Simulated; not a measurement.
# Re2Ga2Sn2, r2SCAN with spin-orbit coupling: a self-consistent calculation at fixed positions

Program: an electronic-structure code (development build), plane waves with its own PAW datasets. The cell is a known structure type with other elements put in, at an estimated volume. It was generated, and needn't be a real material.

## Input

Lengths are in Å, energies in eV and positions fractional. Keys for the starting density, mixing and convergence are left out.

```yaml
crystal:
  lattice:
    - [3.418181, 0.0, 0.0]
    - [0.0, 3.418181, 0.0]
    - [0.0, 0.0, 8.618757]
  atoms:
    - { symbol: Re, position: [0.75, 0.75, 0.73063] }
    - { symbol: Re, position: [0.25, 0.25, 0.26937] }
    - { symbol: Ga, position: [0.25, 0.25, 0.9146] }
    - { symbol: Ga, position: [0.75, 0.75, 0.0854] }
    - { symbol: Sn, position: [0.75, 0.75, 0.4152] }
    - { symbol: Sn, position: [0.25, 0.25, 0.5848] }
kpoints:
  mp_grid: { grid: [5, 5, 2], shift: [0.5, 0.5, 0.5] }
magnetization:
  noncollinear: true
  spin_orbit: true
scf:
  occupations: { method: fermi_dirac }
hamiltonian:
  pseudopotentials: { kind: paw_fr }
  xc: r2scan
basis:
  ecutwfc: 500
```

## Result

- Free energy: -41342.6685 eV per cell, -6890.4448 eV per atom (its zero depends on the PAW datasets)
- Energy extrapolated to zero smearing: -41342.6671 eV per cell
- Valence electrons: 84
- k-points at the start of the run: 6
- Spin: spinor wavefunctions, with every site's spin moment under 0.01 μB

Electrons near each atom are the smooth valence density's integral over a sphere (radii in Å: Re 1.40, Ga 1.40, Sn 1.40). The spheres may overlap, only waves up to 11 Å⁻¹ are summed, and the values aren't ionic charges.

| Atom | Electrons |
|---|---|
| Re 1 | 13.65 |
| Re 2 | 13.65 |
| Ga 3 | 11.95 |
| Ga 4 | 11.95 |
| Sn 5 | 12.78 |
| Sn 6 | 12.78 |

Long-wave Fourier components of the smooth valence density, as its integral over the cell times exp(-iG·r), in electrons:

| h k l | d, Å | Re | Im |
|---|---|---|---|
| 0 0 1 | 8.619 | -4.47 | 0.00 |
| 0 0 2 | 4.309 | -1.18 | 0.00 |
| 0 1 1 | 3.177 | 0.82 | 0.00 |
| 0 1 -1 | 3.177 | -0.82 | 0.00 |
| 1 0 1 | 3.177 | 0.82 | 0.00 |
| 1 0 -1 | 3.177 | -0.82 | 0.00 |
| 0 0 3 | 2.873 | 5.46 | 0.00 |
| 0 1 2 | 2.678 | 5.63 | 0.00 |
| 0 1 -2 | 2.678 | -5.63 | 0.00 |
| 1 0 2 | 2.678 | 5.63 | 0.00 |
| 1 0 -2 | 2.678 | -5.63 | 0.00 |
| 1 1 0 | 2.417 | -41.6 | 0.00 |
| 1 -1 0 | 2.417 | 41.6 | 0.00 |
| 1 1 1 | 2.327 | -0.92 | 0.00 |

This state isn't known to be the ground state.
